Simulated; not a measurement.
# Li4H4Rh, a composed functional: a self-consistent calculation at fixed positions

Program: an electronic-structure code (development build), plane waves with its own PAW datasets. The cell matches entry 4344313 of the Crystallography Open Database, at 1.046 times its volume per atom.

## Input

Lengths are in Å, energies in eV and positions fractional. Keys for the starting density, mixing and convergence are left out.

```yaml
crystal:
  lattice:
    - [-3.21682329, 3.21682329, 2.08753459]
    - [3.21682329, -3.21682329, 2.08753459]
    - [3.21682329, 3.21682329, -2.08753459]
  atoms:
    - { symbol: Li, position: [0.211, 0.395, 0.606] }
    - { symbol: Li, position: [0.395, 0.789, 0.184] }
    - { symbol: Li, position: [0.789, 0.605, 0.394] }
    - { symbol: Li, position: [0.605, 0.211, 0.816] }
    - { symbol: H, position: [0.292, 0.066, 0.358] }
    - { symbol: H, position: [0.066, 0.708, 0.774] }
    - { symbol: H, position: [0.708, 0.934, 0.642] }
    - { symbol: H, position: [0.934, 0.292, 0.226] }
    - { symbol: Rh, position: [0.0, 0.0, 0.0] }
kpoints:
  mp_grid: { grid: [5, 5, 4], shift: [0.0, 0.0, 0.0] }
magnetization:
  spin_polarized: false
scf:
  occupations: { method: cold, width: 0.01 }
  lower_state_search: "off"
hamiltonian:
  pseudopotentials: { kind: paw }
  xc: { exchange: { slater: 0.62, b88: 0.38 }, correlation: lda }
basis:
  ecutwfc: 420
```

## Result

- Free energy: -7234.3403 eV per cell, -803.8156 eV per atom (its zero depends on the PAW datasets)
- Energy extrapolated to zero smearing: -7234.3403 eV per cell
- Valence electrons: 33
- k-points at the start of the run: 51
- Spin: not polarised

Electrons near each atom are the smooth valence density's integral over a sphere (radii in Å: Li 1.40, H 0.66, Rh 1.40). The spheres may overlap, only waves up to 11 Å⁻¹ are summed, and the values aren't ionic charges.

| Atom | Electrons |
|---|---|
| Li 1 | 2.78 |
| Li 2 | 2.78 |
| Li 3 | 2.78 |
| Li 4 | 2.78 |
| H 5 | 0.64 |
| H 6 | 0.64 |
| H 7 | 0.64 |
| H 8 | 0.64 |
| Rh 9 | 16.18 |

Long-wave Fourier components of the smooth valence density, as its integral over the cell times exp(-iG·r), in electrons:

| h k l | d, Å | Re | Im |
|---|---|---|---|
| 0 0 1 | 4.549 | 11.3 | 0.00 |
| 1 -1 0 | 4.549 | 11.3 | 0.00 |
| 0 1 -1 | 3.502 | 10.8 | 0.00 |
| 1 0 0 | 3.502 | 10.8 | 0.00 |
| 1 0 -1 | 3.502 | 10.8 | 0.00 |
| 0 1 0 | 3.502 | 10.8 | 0.00 |
| 1 -1 1 | 3.217 | 8.65 | 0.00 |
| 1 -1 -1 | 3.217 | 8.65 | 0.00 |
| 0 1 -2 | 2.369 | 6.71 | 0.00 |
| 1 0 1 | 2.369 | 6.71 | 0.00 |
| 1 0 -2 | 2.369 | 12.7 | 0.00 |
| 2 -1 0 | 2.369 | 12.7 | 0.00 |
| 0 1 1 | 2.369 | 12.7 | 0.00 |
| 1 -2 0 | 2.369 | 6.71 | 0.00 |

This state isn't known to be the ground state.
